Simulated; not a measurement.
# F6SrGeCs2, r2SCAN: a self-consistent calculation at fixed positions

Program: an electronic-structure code (development build), plane waves with its own PAW datasets. The cell is a known structure type with other elements put in, then strained and with its atoms displaced. It was generated, and needn't be a real material.

## Input

Lengths are in Å, energies in eV and positions fractional. Keys for the starting density, mixing and convergence are left out.

```yaml
crystal:
  lattice:
    - [-0.171739, 4.303022, 4.256126]
    - [4.606135, -0.219743, 4.304131]
    - [4.693712, 4.438604, -0.307321]
  atoms:
    - { symbol: F, position: [0.782149, 0.225219, 0.20658] }
    - { symbol: F, position: [0.217457, 0.778352, 0.223982] }
    - { symbol: F, position: [0.206714, 0.78561, 0.783503] }
    - { symbol: F, position: [0.784798, 0.213849, 0.78989] }
    - { symbol: F, position: [0.217309, 0.221713, 0.777501] }
    - { symbol: F, position: [0.788603, 0.777957, 0.22752] }
    - { symbol: Sr, position: [0.49996, 0.497727, 0.508967] }
    - { symbol: Ge, position: [0.000766, 0.992571, 0.005924] }
    - { symbol: Cs, position: [0.250512, 0.260725, 0.253454] }
    - { symbol: Cs, position: [0.750008, 0.741385, 0.75293] }
kpoints:
  mp_grid: { grid: [4, 4, 4], shift: [0.0, 0.5, 0.5] }
magnetization:
  spin_polarized: false
scf:
  occupations: { method: fermi_dirac }
  lower_state_search: "off"
hamiltonian:
  pseudopotentials: { kind: paw }
  xc: r2scan
basis:
  ecutwfc: 500
```

## Result

- Free energy: -24098.7059 eV per cell, -2409.8706 eV per atom (its zero depends on the PAW datasets)
- Energy extrapolated to zero smearing: -24098.7059 eV per cell
- Valence electrons: 84
- k-points at the start of the run: 32
- Spin: not polarised

Electrons near each atom are the smooth valence density's integral over a sphere (radii in Å: F 0.96, Sr 1.40, Ge 1.40, Cs 1.40). The spheres may overlap, only waves up to 11 Å⁻¹ are summed, and the values aren't ionic charges.

| Atom | Electrons |
|---|---|
| F 1 | 6.73 |
| F 2 | 6.76 |
| F 3 | 6.74 |
| F 4 | 6.76 |
| F 5 | 6.76 |
| F 6 | 6.77 |
| Sr 7 | 7.98 |
| Ge 8 | 13.65 |
| Cs 9 | 6.68 |
| Cs 10 | 6.69 |

Long-wave Fourier components of the smooth valence density, as its integral over the cell times exp(-iG·r), in electrons:

| h k l | d, Å | Re | Im |
|---|---|---|---|
| 0 0 1 | 5.455 | 12.7 | -0.08 |
| 0 1 0 | 5.320 | 11.4 | 0.42 |
| 1 0 0 | 5.224 | 13.5 | -0.06 |
| 1 1 1 | 4.973 | 14.0 | 0.18 |
| 0 1 1 | 4.729 | 21.5 | -0.29 |
| 1 0 1 | 4.469 | 21.3 | 0.38 |
| 1 1 0 | 4.418 | 21.3 | 1.07 |
| 1 0 -1 | 3.325 | 12.9 | 1.15 |
| 1 -1 0 | 3.284 | 12.6 | -1.19 |
| 0 1 -1 | 3.276 | 12.1 | -0.38 |
| 1 1 2 | 3.214 | 12.2 | -1.65 |
| 1 2 1 | 3.139 | 11.6 | 0.46 |
| 2 1 1 | 3.023 | 11.4 | 1.20 |
| 0 1 2 | 2.871 | 2.30 | -0.20 |

This state isn't known to be the ground state.
